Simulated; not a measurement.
# Al2Cl2Mg, ωPBEh: a self-consistent calculation at fixed positions

Program: an electronic-structure code (development build), plane waves with its own PAW datasets. The cell is a known structure type with other elements put in, at an estimated volume. It was generated, and needn't be a real material.

## Input

Lengths are in Å, energies in eV and positions fractional. Keys for the starting density, mixing and convergence are left out.

```yaml
crystal:
  lattice:
    - [4.020781, 0.0, 0.0]
    - [-2.010391, 3.482102, 0.0]
    - [0.0, 0.0, 6.925936]
  atoms:
    - { symbol: Al, position: [0.33333, 0.66667, 0.3773] }
    - { symbol: Al, position: [0.66667, 0.33333, 0.6227] }
    - { symbol: Cl, position: [0.33333, 0.66667, 0.7346] }
    - { symbol: Cl, position: [0.66667, 0.33333, 0.2654] }
    - { symbol: Mg, position: [0.0, 0.0, 0.0] }
kpoints:
  mp_grid: { grid: [3, 3, 2], shift: [0, 0, 0] }
magnetization:
  spin_polarized: false
scf:
  occupations: { method: fermi_dirac, width: 0.0429 }
hamiltonian:
  pseudopotentials: { kind: paw }
  xc: wpbeh
basis:
  ecutwfc: 420
```

## Result

The hybrid ran on the mesh above. Its free energy and density were then corrected to a 5×5×3 mesh, by adding the change that a PBE run showed between the two meshes.

- Free energy: -5159.1210 eV per cell, -1031.8242 eV per atom (its zero depends on the PAW datasets)
- Valence electrons: 30
- k-points at the start of the run: 6
- Spin: not polarised

Electrons near each atom are the smooth valence density's integral over a sphere (radii in Å: Al 1.40, Cl 1.28, Mg 1.40). The spheres may overlap, only waves up to 11 Å⁻¹ are summed, and the values aren't ionic charges.

| Atom | Electrons |
|---|---|
| Al 1 | 2.17 |
| Al 2 | 2.17 |
| Cl 3 | 6.38 |
| Cl 4 | 6.38 |
| Mg 5 | 8.72 |

Long-wave Fourier components of the smooth valence density, as its integral over the cell times exp(-iG·r), in electrons:

| h k l | d, Å | Re | Im |
|---|---|---|---|
| 0 0 1 | 6.926 | 4.70 | 0.00 |
| 1 0 0 | 3.482 | 2.55 | 0.00 |
| 1 -1 0 | 3.482 | 2.55 | 0.00 |
| 0 1 0 | 3.482 | 2.55 | 0.00 |
| 0 0 2 | 3.463 | -0.38 | 0.00 |
| 0 1 1 | 3.111 | 2.26 | 0.00 |
| 0 1 -1 | 3.111 | 13.4 | 0.00 |
| 1 0 1 | 3.111 | 13.4 | 0.00 |
| 1 0 -1 | 3.111 | 2.26 | 0.00 |
| 1 -1 1 | 3.111 | 2.26 | 0.00 |
| 1 -1 -1 | 3.111 | 13.4 | 0.00 |
| 0 1 2 | 2.455 | 9.45 | 0.00 |
| 0 1 -2 | 2.455 | 8.28 | 0.00 |
| 1 0 2 | 2.455 | 8.28 | 0.00 |

This state isn't known to be the ground state.
